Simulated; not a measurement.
# Pb2Ti2O6, r2SCAN: a self-consistent calculation at fixed positions

Program: an electronic-structure code (development build), plane waves with its own PAW datasets. The cell matches entry 2107530 of the Crystallography Open Database, at 0.978 times its volume per atom.

## Input

Lengths are in Å, energies in eV and positions fractional. Keys for the starting density, mixing and convergence are left out.

```yaml
crystal:
  lattice:
    - [7.86920246, 0.0, 0.0]
    - [0.0, 3.93460123, 0.0]
    - [0.0, 0.0, 3.93460123]
  atoms:
    - { symbol: Pb, position: [0.0, 0.0, 0.0] }
    - { symbol: Pb, position: [0.5, 0.0, 0.0] }
    - { symbol: Ti, position: [0.25, 0.5, 0.5] }
    - { symbol: Ti, position: [0.75, 0.5, 0.5] }
    - { symbol: O, position: [0.0, 0.5, 0.5] }
    - { symbol: O, position: [0.5, 0.5, 0.5] }
    - { symbol: O, position: [0.25, 0.0, 0.5] }
    - { symbol: O, position: [0.75, 0.0, 0.5] }
    - { symbol: O, position: [0.25, 0.5, 0.0] }
    - { symbol: O, position: [0.75, 0.5, 0.0] }
kpoints:
  mp_grid: { grid: [3, 5, 5], shift: [0.0, 0.5, 0.5] }
magnetization:
  spin_polarized: false
scf:
  occupations: { method: fermi_dirac }
hamiltonian:
  pseudopotentials: { kind: paw }
  xc: r2scan
basis:
  ecutwfc: 500
```

## Result

- Free energy: -32271.5284 eV per cell, -3227.1528 eV per atom (its zero depends on the PAW datasets)
- Energy extrapolated to zero smearing: -32271.5284 eV per cell
- Valence electrons: 88
- k-points at the start of the run: 12
- Spin: not polarised

Electrons near each atom are the smooth valence density's integral over a sphere (radii in Å: Pb 1.40, Ti 1.40, O 0.95). The spheres may overlap, only waves up to 11 Å⁻¹ are summed, and the values aren't ionic charges.

| Atom | Electrons |
|---|---|
| Pb 1 | 11.77 |
| Pb 2 | 11.77 |
| Ti 3 | 11.87 |
| Ti 4 | 11.87 |
| O 5 | 5.74 |
| O 6 | 5.74 |
| O 7 | 5.74 |
| O 8 | 5.74 |
| O 9 | 5.74 |
| O 10 | 5.74 |

Long-wave Fourier components of the smooth valence density, as its integral over the cell times exp(-iG·r), in electrons:

| h k l | d, Å | Re | Im |
|---|---|---|---|
| 0 0 1 | 3.935 | -8.70 | 0.00 |
| 0 1 0 | 3.935 | -8.70 | 0.00 |
| 2 0 0 | 3.935 | -8.70 | 0.00 |
| 0 1 1 | 2.782 | 18.5 | 0.00 |
| 0 1 -1 | 2.782 | 18.5 | 0.00 |
| 2 0 1 | 2.782 | 18.5 | 0.00 |
| 2 0 -1 | 2.782 | 18.5 | 0.00 |
| 2 1 0 | 2.782 | 18.5 | 0.00 |
| 2 -1 0 | 2.782 | 18.5 | 0.00 |
| 2 1 1 | 2.272 | 21.0 | 0.00 |
| 2 1 -1 | 2.272 | 21.0 | 0.00 |
| 2 -1 1 | 2.272 | 21.0 | 0.00 |
| 2 -1 -1 | 2.272 | 21.0 | 0.00 |
| 0 0 2 | 1.967 | 35.6 | 0.00 |

This state isn't known to be the ground state.
